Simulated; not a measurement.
# Sb2Rh2Mn2, a composed functional: a self-consistent calculation at fixed positions

Program: an electronic-structure code (development build), plane waves with its own PAW datasets. The cell is a crystal's, with a point defect. It was generated, and needn't be a real material.

## Input

Lengths are in Å, energies in eV and positions fractional. Keys for the starting density, mixing and convergence are left out.

```yaml
crystal:
  lattice:
    - [-2.912894, -0.067664, 3.014353]
    - [3.015572, -0.054407, 3.117031]
    - [0.013257, 6.153067, -0.122071]
  atoms:
    - { symbol: Sb, position: [0.00382, 0.02519, 0.010848] }
    - { symbol: Rh, position: [0.52059, 0.450597, 0.512807], spin: 1.0 }
    - { symbol: Rh, position: [0.981796, 0.506012, 0.261525], spin: 1.0 }
    - { symbol: Sb, position: [0.48339, 0.994449, 0.748375] }
    - { symbol: Mn, position: [0.991193, 0.014989, 0.498444], spin: 4.5 }
    - { symbol: Mn, position: [0.488222, 0.495715, 0.00683], spin: 4.5 }
kpoints:
  mp_grid: { grid: [3, 3, 2], shift: [0, 0, 0] }
magnetization:
  spin_polarized: true
scf:
  occupations: { method: fermi_dirac }
hamiltonian:
  pseudopotentials: { kind: paw }
  xc:
    exchange: pbe
    correlation: pbe
    exx: { coeff: 0.206, omega: 0.121 }
basis:
  ecutwfc: 420
```

## Result

The hybrid ran on the mesh above. Its free energy and density were then corrected to a 4×4×3 mesh, by adding the change that a PBE run showed between the two meshes.

- Free energy: -33579.6107 eV per cell, -5596.6018 eV per atom (its zero depends on the PAW datasets)
- Valence electrons: 94
- k-points at the start of the run: 10
- Spin: collinear
- Total spin moment of the cell: about 8.4 μB

Electrons near each atom are the smooth valence density's integral over a sphere (radii in Å: Sb 1.40, Rh 1.40, Mn 1.40). The spheres may overlap, only waves up to 11 Å⁻¹ are summed, and the values aren't ionic charges. The spin moments are the program's own, from other spheres that don't overlap.

| Atom | Electrons | Spin moment, μB |
|---|---|---|
| Sb 1 | 13.36 | -0.01 |
| Rh 2 | 16.35 | -0.25 |
| Rh 3 | 16.54 | 0.04 |
| Sb 4 | 13.64 | -0.05 |
| Mn 5 | 14.25 | 4.06 |
| Mn 6 | 14.20 | 4.15 |

Long-wave Fourier components of the smooth valence density, as its integral over the cell times exp(-iG·r), in electrons:

| h k l | d, Å | Re | Im |
|---|---|---|---|
| 0 0 1 | 6.149 | -3.50 | -2.60 |
| 0 1 0 | 4.334 | -4.10 | -6.52 |
| 1 0 0 | 4.188 | 0.09 | 1.61 |
| 0 1 -1 | 3.583 | -0.60 | -18.1 |
| 1 0 -1 | 3.513 | -3.55 | 19.8 |
| 0 1 1 | 3.503 | -0.12 | 23.6 |
| 1 0 1 | 3.413 | 0.82 | -26.0 |
| 0 0 2 | 3.075 | 20.7 | -2.36 |
| 1 1 0 | 3.062 | 20.5 | -1.10 |
| 1 -1 0 | 2.963 | 19.3 | -3.61 |
| 1 1 -1 | 2.786 | -1.11 | -3.40 |
| 1 1 1 | 2.699 | -0.75 | -0.37 |
| 1 -1 -1 | 2.675 | 0.48 | 3.08 |
| 1 -1 1 | 2.664 | -0.35 | 5.49 |

This state isn't known to be the ground state.
